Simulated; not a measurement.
# Yb2Pt6, PBE: a self-consistent calculation at fixed positions

Program: an electronic-structure code (development build), plane waves with its own PAW datasets. The cell matches entry 1537896 of the Crystallography Open Database, at 1.042 times its volume per atom.

## Input

Lengths are in Å, energies in eV and positions fractional. Keys for the starting density, mixing and convergence are left out.

```yaml
crystal:
  lattice:
    - [4.08775294, 4.08775294, 0.0]
    - [4.08775294, -4.08775294, 0.0]
    - [0.0, 0.0, 4.08775294]
  atoms:
    - { symbol: Yb, position: [0.0, 0.0, 0.0] }
    - { symbol: Yb, position: [0.5, 0.5, 0.0] }
    - { symbol: Pt, position: [0.25, 0.75, 0.5] }
    - { symbol: Pt, position: [0.75, 0.25, 0.5] }
    - { symbol: Pt, position: [0.25, 0.25, 0.5] }
    - { symbol: Pt, position: [0.75, 0.75, 0.5] }
    - { symbol: Pt, position: [0.0, 0.5, 0.0] }
    - { symbol: Pt, position: [0.5, 0.0, 0.0] }
kpoints:
  mp_grid: { grid: [3, 3, 5], shift: [0.5, 0.5, 0.5] }
magnetization:
  spin_polarized: true
scf:
  occupations: { method: fermi_dirac, width: 0.0177 }
hamiltonian:
  pseudopotentials: { kind: paw }
  xc: pbe
basis:
  ecutwfc: 420
```

## Result

- Free energy: -102733.8032 eV per cell, -12841.7254 eV per atom (its zero depends on the PAW datasets)
- Energy extrapolated to zero smearing: -102733.7926 eV per cell
- Valence electrons: 156
- k-points at the start of the run: 9
- Spin: collinear
- Total spin moment of the cell: about 2.5 μB

Electrons near each atom are the smooth valence density's integral over a sphere (radii in Å: Yb 1.40, Pt 1.40). The spheres may overlap, only waves up to 11 Å⁻¹ are summed, and the values aren't ionic charges. The spin moments are the program's own, from other spheres that don't overlap.

| Atom | Electrons | Spin moment, μB |
|---|---|---|
| Yb 1 | 22.30 | 0.55 |
| Yb 2 | 22.30 | 0.55 |
| Pt 3 | 16.99 | 0.24 |
| Pt 4 | 16.99 | 0.24 |
| Pt 5 | 16.99 | 0.24 |
| Pt 6 | 16.99 | 0.24 |
| Pt 7 | 16.99 | 0.19 |
| Pt 8 | 16.99 | 0.19 |

Long-wave Fourier components of the smooth valence density, as its integral over the cell times exp(-iG·r), in electrons:

| h k l | d, Å | Re | Im |
|---|---|---|---|
| 0 0 1 | 4.088 | 11.1 | 0.00 |
| 1 1 0 | 4.088 | 11.1 | 0.00 |
| 1 -1 0 | 4.088 | 11.1 | 0.00 |
| 0 2 0 | 2.890 | 11.1 | 0.00 |
| 1 1 1 | 2.890 | 11.1 | 0.00 |
| 1 1 -1 | 2.890 | 11.1 | 0.00 |
| 1 -1 1 | 2.890 | 11.1 | 0.00 |
| 1 -1 -1 | 2.890 | 11.1 | 0.00 |
| 2 0 0 | 2.890 | 11.1 | 0.00 |
| 0 2 1 | 2.360 | 76.9 | 0.00 |
| 0 2 -1 | 2.360 | 76.9 | 0.00 |
| 2 0 1 | 2.360 | 76.9 | 0.00 |
| 2 0 -1 | 2.360 | 76.9 | 0.00 |
| 0 0 2 | 2.044 | 63.8 | 0.00 |

This state isn't known to be the ground state.
